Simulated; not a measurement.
# O3PbTi, ωPBEh: a self-consistent calculation at fixed positions

Program: an electronic-structure code (development build), plane waves with its own PAW datasets. The cell is strained, with displaced atoms. It was generated, and needn't be a real material.

## Input

Lengths are in Å, energies in eV and positions fractional. Keys for the starting density, mixing and convergence are left out.

```yaml
crystal:
  lattice:
    - [3.96962554, 0.00044868, 0.00478213]
    - [0.00044868, 3.97222846, 0.00616639]
    - [0.00506497, 0.00653111, 4.21004496]
  atoms:
    - { symbol: O, position: [0.49647218, 0.00655169, 0.62202588], spin: 0.0 }
    - { symbol: O, position: [0.02330503, 0.494262, 0.60330506], spin: 0.0 }
    - { symbol: O, position: [0.49301658, 0.47465786, 0.12040113], spin: 0.0 }
    - { symbol: Pb, position: [0.99367189, 0.97700384, 0.01724016], spin: 0.0 }
    - { symbol: Ti, position: [0.5039408, 0.5030379, 0.54047705], spin: 1.0 }
kpoints:
  mp_grid: { grid: [3, 3, 3], shift: [0, 0, 0] }
magnetization:
  spin_polarized: true
scf:
  occupations: { method: fermi_dirac, width: 0.0683 }
hamiltonian:
  pseudopotentials: { kind: paw }
  xc: wpbeh
basis:
  ecutwfc: 420
```

## Result

The hybrid ran on the mesh above. Its free energy and density were then corrected to a 5×5×4 mesh, by adding the change that a PBE run showed between the two meshes.

- Free energy: -16104.2973 eV per cell, -3220.8595 eV per atom (its zero depends on the PAW datasets)
- Valence electrons: 44
- k-points at the start of the run: 14
- Spin: collinear, with every site's spin moment under 0.01 μB

Electrons near each atom are the smooth valence density's integral over a sphere (radii in Å: O 0.95, Pb 1.40, Ti 1.40). The spheres may overlap, only waves up to 11 Å⁻¹ are summed, and the values aren't ionic charges.

| Atom | Electrons |
|---|---|
| O 1 | 5.71 |
| O 2 | 5.72 |
| O 3 | 5.71 |
| Pb 4 | 11.73 |
| Ti 5 | 11.78 |

Long-wave Fourier components of the smooth valence density, as the integral over the cell of the density times exp(-iG·r), in electrons:

| h k l | d, Å | Re | Im |
|---|---|---|---|
| 0 0 1 | 4.210 | -3.05 | 4.34 |
| 0 1 0 | 3.972 | -4.34 | 0.28 |
| 1 0 0 | 3.970 | -4.36 | -0.54 |
| 0 1 1 | 2.894 | 10.7 | 1.55 |
| 1 0 1 | 2.892 | 10.6 | 0.68 |
| 1 0 -1 | 2.885 | 9.93 | 0.47 |
| 0 1 -1 | 2.885 | 11.1 | -0.25 |
| 1 1 0 | 2.808 | 9.12 | 2.43 |
| 1 -1 0 | 2.808 | 9.31 | -0.73 |
| 1 1 1 | 2.340 | 8.48 | -5.07 |
| 1 -1 -1 | 2.336 | 8.74 | 5.26 |
| 1 -1 1 | 2.335 | 7.54 | -7.70 |
| 1 1 -1 | 2.332 | 7.68 | 7.85 |
| 0 0 2 | 2.105 | 10.1 | -13.1 |

This state isn't known to be the ground state. A hybrid can settle in a wrong state on a partly filled d or f shell, so these values are doubtful.
